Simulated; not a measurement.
# SnSe2, r2SCAN: a self-consistent calculation at fixed positions

Program: an electronic-structure code (development build), plane waves with its own PAW datasets. The cell is a known structure type with other elements put in, at an estimated volume. It was generated, and needn't be a real material.

## Input

Lengths are in Å, energies in eV and positions fractional. Keys for the starting density, mixing and convergence are left out.

```yaml
crystal:
  lattice:
    - [3.65377, 0.0, 0.0]
    - [-1.826885, 3.164259, 0.0]
    - [0.0, 0.0, 5.269563]
  atoms:
    - { symbol: Sn, position: [0.0, 0.0, 0.0] }
    - { symbol: Se, position: [0.3333, 0.6667, 0.7164] }
    - { symbol: Se, position: [0.6667, 0.3333, 0.2836] }
kpoints:
  mp_grid: { grid: [6, 6, 4], shift: [0.0, 0.0, 0.0] }
magnetization:
  spin_polarized: false
scf:
  occupations: { method: methfessel_paxton, width: 0.037 }
  lower_state_search: "off"
hamiltonian:
  pseudopotentials: { kind: paw }
  xc: r2scan
basis:
  ecutwfc: 500
```

## Result

- Free energy: -16995.2108 eV per cell, -5665.0703 eV per atom (its zero depends on the PAW datasets)
- Energy extrapolated to zero smearing: -16995.2108 eV per cell
- Valence electrons: 46
- k-points at the start of the run: 47
- Spin: not polarised

Electrons near each atom are the smooth valence density's integral over a sphere (radii in Å: Sn 1.40, Se 1.40). The spheres may overlap, only waves up to 11 Å⁻¹ are summed, and the values aren't ionic charges.

| Atom | Electrons |
|---|---|
| Sn 1 | 12.48 |
| Se 2 | 15.27 |
| Se 3 | 15.27 |

Long-wave Fourier components of the smooth valence density, as its integral over the cell times exp(-iG·r), in electrons:

| h k l | d, Å | Re | Im |
|---|---|---|---|
| 0 0 1 | 5.270 | 5.48 | 0.00 |
| 1 0 0 | 3.164 | -2.82 | 0.00 |
| 0 1 0 | 3.164 | -2.82 | 0.00 |
| 1 -1 0 | 3.164 | -2.84 | 0.00 |
| 1 0 1 | 2.713 | 26.8 | 0.00 |
| 1 0 -1 | 2.713 | -7.78 | 0.00 |
| 0 1 1 | 2.713 | -7.78 | 0.00 |
| 0 1 -1 | 2.713 | 26.8 | 0.00 |
| 1 -1 1 | 2.713 | -7.77 | 0.00 |
| 1 -1 -1 | 2.713 | 26.8 | 0.00 |
| 0 0 2 | 2.635 | -11.0 | 0.00 |
| 0 1 2 | 2.025 | 18.0 | 0.00 |
| 0 1 -2 | 2.025 | 6.99 | 0.00 |
| 1 0 2 | 2.025 | 6.99 | 0.00 |

This state isn't known to be the ground state.
